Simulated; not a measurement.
# S5Se2Cr2, RPBE: a self-consistent calculation at fixed positions

Program: an electronic-structure code (development build), plane waves with its own PAW datasets. The cell is a known structure type with other elements put in, at an estimated volume. It was generated, and needn't be a real material.

## Input

Lengths are in Å, energies in eV and positions fractional. Keys for the starting density, mixing and convergence are left out.

```yaml
crystal:
  lattice:
    - [3.84404264, 0.0, 0.0]
    - [-1.92202132, 3.32904067, 0.0]
    - [-1.92202132, 1.10968056, 15.39946291]
  atoms:
    - { symbol: S, position: [0.607, 0.393, 0.821] }
    - { symbol: S, position: [0.469, 0.531, 0.407] }
    - { symbol: S, position: [0.744, 0.256, 0.232] }
    - { symbol: S, position: [0.005, 0.995, 0.015] }
    - { symbol: S, position: [0.868, 0.132, 0.604] }
    - { symbol: Se, position: [0.106, 0.894, 0.318] }
    - { symbol: Se, position: [0.921, 0.079, 0.763] }
    - { symbol: Cr, position: [0.691, 0.309, 0.073] }
    - { symbol: Cr, position: [0.521, 0.479, 0.563] }
kpoints:
  mp_grid: { grid: [5, 5, 2], shift: [0.0, 0.0, 0.5] }
magnetization:
  spin_polarized: false
scf:
  occupations: { method: fermi_dirac, width: 0.0116 }
  lower_state_search: "off"
hamiltonian:
  pseudopotentials: { kind: paw }
  xc: rpbe
basis:
  ecutwfc: 420
```

## Result

- Free energy: -22238.6975 eV per cell, -2470.9664 eV per atom (its zero depends on the PAW datasets)
- Energy extrapolated to zero smearing: -22238.6924 eV per cell
- Valence electrons: 90
- k-points at the start of the run: 15
- Spin: not polarised

Electrons near each atom are the smooth valence density's integral over a sphere (radii in Å: S 1.32, Se 1.40, Cr 1.40). The spheres may overlap, only waves up to 11 Å⁻¹ are summed, and the values aren't ionic charges.

| Atom | Electrons |
|---|---|
| S 1 | 5.27 |
| S 2 | 5.22 |
| S 3 | 5.22 |
| S 4 | 5.33 |
| S 5 | 5.52 |
| Se 6 | 14.81 |
| Se 7 | 15.02 |
| Cr 8 | 13.13 |
| Cr 9 | 13.40 |

Long-wave Fourier components of the smooth valence density, as its integral over the cell times exp(-iG·r), in electrons:

| h k l | d, Å | Re | Im |
|---|---|---|---|
| 0 0 1 | 15.399 | -6.09 | -0.18 |
| 0 0 2 | 7.700 | -7.14 | -4.24 |
| 0 0 3 | 5.133 | 8.54 | -8.28 |
| 0 0 4 | 3.850 | 7.29 | -39.6 |
| 1 0 0 | 3.320 | 5.32 | 15.4 |
| 0 1 0 | 3.320 | 5.32 | -15.4 |
| 1 -1 -1 | 3.320 | 5.32 | -15.4 |
| 0 1 1 | 3.295 | 14.4 | -9.95 |
| 1 0 -1 | 3.295 | 14.4 | 9.95 |
| 1 -1 0 | 3.295 | 14.4 | -9.95 |
| 1 0 1 | 3.199 | -2.85 | 10.1 |
| 1 -1 -2 | 3.199 | -2.85 | -10.1 |
| 0 1 -1 | 3.199 | -2.85 | -10.1 |
| 0 1 2 | 3.132 | -34.5 | 9.10 |

This state isn't known to be the ground state.
